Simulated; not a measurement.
# AuEu3O6, PBE: a self-consistent calculation at fixed positions

Program: an electronic-structure code (development build), plane waves with its own PAW datasets. The cell is disordered. It was generated, and needn't be a real material.

## Input

Lengths are in Å, energies in eV and positions fractional. Keys for the starting density, mixing and convergence are left out.

```yaml
crystal:
  lattice:
    - [4.842167, -0.178697, 0.077073]
    - [0.167941, 5.50047, 0.933428]
    - [-0.593282, -0.289797, 5.797327]
  atoms:
    - { symbol: Au, position: [0.201964, 0.044308, 0.398603] }
    - { symbol: Eu, position: [0.979788, 0.790005, 0.004331] }
    - { symbol: Eu, position: [0.699511, 0.355958, 0.343192] }
    - { symbol: O, position: [0.313682, 0.665317, 0.369975] }
    - { symbol: O, position: [0.808285, 0.496585, 0.733446] }
    - { symbol: O, position: [0.962243, 0.269605, 0.930372] }
    - { symbol: O, position: [0.611873, 0.810499, 0.286238] }
    - { symbol: O, position: [0.500828, 0.627716, 0.895128] }
    - { symbol: O, position: [0.612972, 0.932064, 0.543606] }
    - { symbol: Eu, position: [0.452874, 0.18174, 0.845525] }
kpoints:
  mp_grid: { grid: [4, 3, 3], shift: [0.5, 0.5, 0.5] }
magnetization:
  spin_polarized: false
scf:
  occupations: { method: fermi_dirac }
  lower_state_search: "off"
hamiltonian:
  pseudopotentials: { kind: paw }
  xc: pbe
basis:
  ecutwfc: 420
```

## Result

- Free energy: -42827.5406 eV per cell, -4282.7541 eV per atom (its zero depends on the PAW datasets)
- Energy extrapolated to zero smearing: -42826.3776 eV per cell
- Valence electrons: 106
- k-points at the start of the run: 18
- Spin: not polarised

Electrons near each atom are the smooth valence density's integral over a sphere (radii in Å: Au 1.40, Eu 1.40, O 0.95). The spheres may overlap, only waves up to 11 Å⁻¹ are summed, and the values aren't ionic charges.

| Atom | Electrons |
|---|---|
| Au 1 | 17.97 |
| Eu 2 | 14.71 |
| Eu 3 | 14.73 |
| O 4 | 5.46 |
| O 5 | 5.45 |
| O 6 | 5.48 |
| O 7 | 5.44 |
| O 8 | 5.44 |
| O 9 | 5.49 |
| Eu 10 | 14.76 |

Long-wave Fourier components of the smooth valence density, as its integral over the cell times exp(-iG·r), in electrons:

| h k l | d, Å | Re | Im |
|---|---|---|---|
| 0 0 1 | 5.776 | -0.61 | -6.94 |
| 0 1 0 | 5.545 | 10.4 | -4.08 |
| 1 0 0 | 4.829 | -7.42 | 3.61 |
| 0 1 1 | 4.250 | -1.12 | 2.14 |
| 1 0 -1 | 3.868 | 12.1 | 8.42 |
| 0 1 -1 | 3.790 | -13.0 | 10.1 |
| 1 1 0 | 3.652 | 3.09 | -11.1 |
| 1 -1 0 | 3.631 | 0.59 | -25.3 |
| 1 0 1 | 3.560 | 7.10 | -0.10 |
| 1 -1 -1 | 3.285 | 4.53 | -1.63 |
| 1 1 1 | 3.103 | -12.4 | 4.71 |
| 1 1 -1 | 3.071 | 6.84 | 31.2 |
| 1 -1 1 | 2.899 | 5.95 | -3.44 |
| 0 0 2 | 2.888 | 4.91 | 37.8 |

This state isn't known to be the ground state.
